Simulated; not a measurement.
# Sn6Zn10, a composed functional: a self-consistent calculation at fixed positions

Program: an electronic-structure code (development build), plane waves with its own PAW datasets. The cell is a known structure type with other elements put in, then strained and with its atoms displaced. It was generated, and needn't be a real material.

## Input

Lengths are in Å, energies in eV and positions fractional. Keys for the starting density, mixing and convergence are left out.

```yaml
crystal:
  lattice:
    - [4.351095, -0.026072, 0.051643]
    - [2.223793, -7.958012, 0.030323]
    - [-0.10471, 0.004933, -8.961168]
  atoms:
    - { symbol: Sn, position: [0.794764, 0.389484, 0.745368] }
    - { symbol: Sn, position: [0.287189, 0.55933, 0.227953] }
    - { symbol: Sn, position: [0.95759, 0.021249, 0.999827] }
    - { symbol: Sn, position: [0.013344, 0.989211, 0.516875] }
    - { symbol: Sn, position: [0.406428, 0.127791, 0.779831] }
    - { symbol: Sn, position: [0.632303, 0.909304, 0.257672] }
    - { symbol: Zn, position: [0.224715, 0.628745, 0.87507] }
    - { symbol: Zn, position: [0.827994, 0.361957, 0.379936] }
    - { symbol: Zn, position: [0.830381, 0.348226, 0.112636] }
    - { symbol: Zn, position: [0.10858, 0.642738, 0.60404] }
    - { symbol: Zn, position: [0.362907, 0.312956, 0.998902] }
    - { symbol: Zn, position: [0.672867, 0.677697, 0.485792] }
    - { symbol: Zn, position: [0.65112, 0.693063, 0.049364] }
    - { symbol: Zn, position: [0.337617, 0.273794, 0.475858] }
    - { symbol: Zn, position: [0.565532, 0.785002, 0.736746] }
    - { symbol: Zn, position: [0.356078, 0.23561, 0.2479] }
kpoints:
  mp_grid: { grid: [4, 3, 2], shift: [0.5, 0.5, 0.5] }
magnetization:
  spin_polarized: false
scf:
  occupations: { method: cold, width: 0.014 }
  lower_state_search: "off"
hamiltonian:
  pseudopotentials: { kind: paw }
  xc: { exchange: r2scan, correlation: pbe }
basis:
  ecutwfc: 500
```

## Result

- Free energy: -69473.8957 eV per cell, -4342.1185 eV per atom (its zero depends on the PAW datasets)
- Energy extrapolated to zero smearing: -69473.8954 eV per cell
- Valence electrons: 204
- k-points at the start of the run: 12
- Spin: not polarised

Electrons near each atom are the smooth valence density's integral over a sphere (radii in Å: Sn 1.40, Zn 1.40). The spheres may overlap, only waves up to 11 Å⁻¹ are summed, and the values aren't ionic charges.

| Atom | Electrons |
|---|---|
| Sn 1 | 12.13 |
| Sn 2 | 12.28 |
| Sn 3 | 12.13 |
| Sn 4 | 12.09 |
| Sn 5 | 12.35 |
| Sn 6 | 12.31 |
| Zn 7 | 11.27 |
| Zn 8 | 11.52 |
| Zn 9 | 11.59 |
| Zn 10 | 11.51 |
| Zn 11 | 11.66 |
| Zn 12 | 11.54 |
| Zn 13 | 11.26 |
| Zn 14 | 11.60 |
| Zn 15 | 11.28 |
| Zn 16 | 11.89 |

Long-wave Fourier components of the smooth valence density, as its integral over the cell times exp(-iG·r), in electrons:

| h k l | d, Å | Re | Im |
|---|---|---|---|
| 0 0 1 | 8.959 | 1.48 | -5.14 |
| 0 1 0 | 7.944 | -16.8 | -8.52 |
| 0 1 -1 | 5.947 | 12.8 | -9.62 |
| 0 1 1 | 5.941 | -15.6 | -1.94 |
| 0 0 2 | 4.480 | 2.10 | -3.17 |
| 1 1 0 | 4.208 | -13.0 | 1.18 |
| 1 0 0 | 4.183 | -13.2 | 2.04 |
| 0 2 0 | 3.972 | -22.3 | -1.48 |
| 0 1 -2 | 3.904 | -7.25 | -1.02 |
| 0 1 2 | 3.901 | 14.0 | 5.00 |
| 1 1 -1 | 3.843 | 2.51 | -0.02 |
| 1 0 -1 | 3.823 | -13.9 | -5.94 |
| 1 1 1 | 3.776 | 12.8 | 8.11 |
| 1 0 1 | 3.758 | -1.94 | 2.07 |

This state isn't known to be the ground state.
